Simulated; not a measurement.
# BaCd, r2SCAN: a self-consistent calculation at fixed positions

Program: an electronic-structure code (development build), plane waves with its own PAW datasets. The cell is a crystal's, with a point defect. It was generated, and needn't be a real material.

## Input

Lengths are in Å, energies in eV and positions fractional. Keys for the starting density, mixing and convergence are left out.

```yaml
crystal:
  lattice:
    - [0.021973, 4.354354, -0.090585]
    - [4.20153, 0.021973, -0.03159]
    - [2.168878, 2.351972, -7.788705]
  atoms:
    - { symbol: Ba, position: [0.309955, 0.374214, 0.274208] }
    - { symbol: Cd, position: [0.043233, 0.003252, 0.020119] }
kpoints:
  mp_grid: { grid: [4, 5, 3], shift: [0.5, 0.0, 0.0] }
magnetization:
  spin_polarized: false
scf:
  occupations: { method: gaussian, width: 0.2079 }
  lower_state_search: "off"
hamiltonian:
  pseudopotentials: { kind: paw }
  xc: r2scan
basis:
  ecutwfc: 500
```

## Result

- Free energy: -14231.9388 eV per cell, -7115.9694 eV per atom (its zero depends on the PAW datasets)
- Energy extrapolated to zero smearing: -14231.9116 eV per cell
- Valence electrons: 30
- k-points at the start of the run: 30
- Spin: not polarised

Electrons near each atom are the smooth valence density's integral over a sphere (radii in Å: Ba 1.40, Cd 1.40). The spheres may overlap, only waves up to 11 Å⁻¹ are summed, and the values aren't ionic charges.

| Atom | Electrons |
|---|---|
| Ba 1 | 7.33 |
| Cd 2 | 18.64 |

Long-wave Fourier components of the smooth valence density, as its integral over the cell times exp(-iG·r), in electrons:

| h k l | d, Å | Re | Im |
|---|---|---|---|
| 0 0 1 | 7.722 | 17.4 | -10.4 |
| 1 0 1 | 4.235 | 10.2 | -3.64 |
| 1 0 0 | 4.143 | 13.4 | -9.11 |
| 0 1 1 | 4.069 | 12.6 | 1.73 |
| 0 1 0 | 4.039 | 12.2 | -3.86 |
| 0 0 2 | 3.861 | 10.1 | -2.47 |
| 1 0 2 | 3.394 | 15.1 | -4.14 |
| 0 1 2 | 3.278 | 17.2 | -2.07 |
| 1 0 -1 | 3.257 | 17.8 | -2.88 |
| 0 1 -1 | 3.232 | 17.2 | -0.69 |
| 1 1 1 | 3.037 | 15.7 | -4.60 |
| 1 -1 0 | 3.008 | 16.2 | -2.01 |
| 1 1 2 | 2.865 | 11.4 | -9.90 |
| 1 -1 1 | 2.820 | 12.6 | -7.75 |

This state isn't known to be the ground state.
